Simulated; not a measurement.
# Zn2Na2Sb2, PBE: a self-consistent calculation at fixed positions

Program: an electronic-structure code (development build), plane waves with its own PAW datasets. The cell matches entry 7221369 of the Crystallography Open Database, at 1.032 times its volume per atom.

## Input

Lengths are in Å, energies in eV and positions fractional. Keys for the starting density, mixing and convergence are left out.

```yaml
crystal:
  lattice:
    - [4.486446, 0.0, 0.0]
    - [0.0, 4.486446, 0.0]
    - [0.0, 0.0, 7.568352]
  atoms:
    - { symbol: Zn, position: [0.75, 0.25, 0.5] }
    - { symbol: Zn, position: [0.25, 0.75, 0.5] }
    - { symbol: Na, position: [0.25, 0.25, 0.153] }
    - { symbol: Na, position: [0.75, 0.75, 0.847] }
    - { symbol: Sb, position: [0.25, 0.25, 0.721] }
    - { symbol: Sb, position: [0.75, 0.75, 0.279] }
kpoints:
  mp_grid: { grid: [4, 4, 3], shift: [0.0, 0.0, 0.5] }
magnetization:
  spin_polarized: false
scf:
  occupations: { method: fermi_dirac }
  lower_state_search: "off"
hamiltonian:
  pseudopotentials: { kind: paw }
  xc: pbe
basis:
  ecutwfc: 420
```

## Result

- Free energy: -22581.6140 eV per cell, -3763.6023 eV per atom (its zero depends on the PAW datasets)
- Energy extrapolated to zero smearing: -22581.5948 eV per cell
- Valence electrons: 72
- k-points at the start of the run: 12
- Spin: not polarised

Electrons near each atom are the smooth valence density's integral over a sphere (radii in Å: Zn 1.40, Na 1.40, Sb 1.40). The spheres may overlap, only waves up to 11 Å⁻¹ are summed, and the values aren't ionic charges.

| Atom | Electrons |
|---|---|
| Zn 1 | 11.15 |
| Zn 2 | 11.15 |
| Na 3 | 8.21 |
| Na 4 | 8.21 |
| Sb 5 | 13.18 |
| Sb 6 | 13.18 |

Long-wave Fourier components of the smooth valence density, as its integral over the cell times exp(-iG·r), in electrons:

| h k l | d, Å | Re | Im |
|---|---|---|---|
| 0 0 1 | 7.568 | -17.8 | 0.00 |
| 0 1 1 | 3.859 | 9.18 | 0.00 |
| 0 1 -1 | 3.859 | -9.18 | 0.00 |
| 1 0 1 | 3.859 | 9.18 | 0.00 |
| 1 0 -1 | 3.859 | -9.18 | 0.00 |
| 0 0 2 | 3.784 | -5.96 | 0.00 |
| 1 1 0 | 3.172 | -14.8 | 0.00 |
| 1 -1 0 | 3.172 | 14.8 | 0.00 |
| 1 1 1 | 2.926 | -21.0 | 0.00 |
| 1 1 -1 | 2.926 | -21.0 | 0.00 |
| 1 -1 1 | 2.926 | 21.0 | 0.00 |
| 1 -1 -1 | 2.926 | 21.0 | 0.00 |
| 0 1 2 | 2.893 | -18.4 | 0.00 |
| 0 1 -2 | 2.893 | 18.4 | 0.00 |

This state isn't known to be the ground state.
